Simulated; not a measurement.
# Ba2WO6Fe, PBE: a self-consistent calculation at fixed positions

Program: an electronic-structure code (development build), plane waves with its own PAW datasets. The cell is a slab in vacuum. It was generated, and needn't be a real material.

## Input

Lengths are in Å, energies in eV and positions fractional. Keys for the starting density, mixing and convergence are left out.

```yaml
crystal:
  lattice:
    - [5.761411, 0.0, 0.0]
    - [-2.828172, 4.976789, 0.0]
    - [0.0, 0.0, 20.47838598]
  atoms:
    - { symbol: Ba, position: [0.537731, 0.455764, 0.53100463] }
    - { symbol: Ba, position: [0.21154, 0.789656, 0.41781847] }
    - { symbol: W, position: [0.858602, 0.091873, 0.46936561], spin: 1.0 }
    - { symbol: O, position: [0.027541, 0.444147, 0.52217905] }
    - { symbol: O, position: [0.021804, 0.967414, 0.526533] }
    - { symbol: O, position: [0.724186, 0.808406, 0.41753203] }
    - { symbol: O, position: [0.719118, 0.271568, 0.41775073] }
    - { symbol: O, position: [0.174532, 0.269303, 0.41507177] }
    - { symbol: O, position: [0.554912, 0.972643, 0.52108956] }
    - { symbol: Fe, position: [0.202448, 0.794691, 0.58492823], spin: -4.0 }
kpoints:
  mp_grid: { grid: [4, 4, 1], shift: [0.0, 0.5, 0.0] }
magnetization:
  spin_polarized: true
scf:
  occupations: { method: cold, width: 0.2154 }
hamiltonian:
  pseudopotentials: { kind: paw }
  xc: pbe
efield:
  axis: 3
  dipole_correction: true
  amplitude: 0.045
basis:
  ecutwfc: 420
```

## Result

- Free energy: -30172.1214 eV per cell, -3017.2121 eV per atom (its zero depends on the PAW datasets)
- Energy extrapolated to zero smearing: -30172.1274 eV per cell
- Valence electrons: 86
- k-points at the start of the run: 8
- Spin: collinear
- Total spin moment of the cell: about -4.2 μB

Electrons near each atom are the smooth valence density's integral over a sphere (radii in Å: Ba 1.40, W 1.40, O 0.95, Fe 1.40). The spheres may overlap, only waves up to 11 Å⁻¹ are summed, and the values aren't ionic charges. The spin moments are the program's own, from other spheres that don't overlap.

| Atom | Electrons | Spin moment, μB |
|---|---|---|
| Ba 1 | 7.36 | 0.00 |
| Ba 2 | 7.37 | 0.00 |
| W 3 | 14.00 | 0.00 |
| O 4 | 5.63 | -0.15 |
| O 5 | 5.76 | -0.07 |
| O 6 | 5.76 | -0.02 |
| O 7 | 5.64 | -0.09 |
| O 8 | 5.62 | -0.10 |
| O 9 | 5.75 | -0.07 |
| Fe 10 | 15.02 | -3.12 |

Long-wave Fourier components of the smooth valence density, as its integral over the cell times exp(-iG·r), in electrons:

| h k l | d, Å | Re | Im |
|---|---|---|---|
| 0 0 1 | 20.478 | -78.4 | -3.95 |
| 0 0 2 | 10.239 | 58.3 | 6.11 |
| 0 0 3 | 6.826 | -32.0 | -5.45 |
| 0 0 4 | 5.120 | 7.38 | 2.12 |
| 1 0 0 | 5.009 | 12.3 | -3.53 |
| 0 1 0 | 4.977 | 14.2 | 6.11 |
| 1 -1 0 | 4.963 | -10.7 | 4.57 |
| 1 0 1 | 4.866 | -3.49 | 1.50 |
| 1 0 -1 | 4.866 | -19.2 | 2.17 |
| 0 1 1 | 4.836 | -20.7 | -5.37 |
| 0 1 -1 | 4.836 | -5.64 | -3.47 |
| 1 -1 1 | 4.824 | 15.6 | -10.2 |
| 1 -1 -1 | 4.824 | 2.58 | -0.30 |
| 1 0 2 | 4.500 | -5.03 | 3.25 |

This state isn't known to be the ground state.
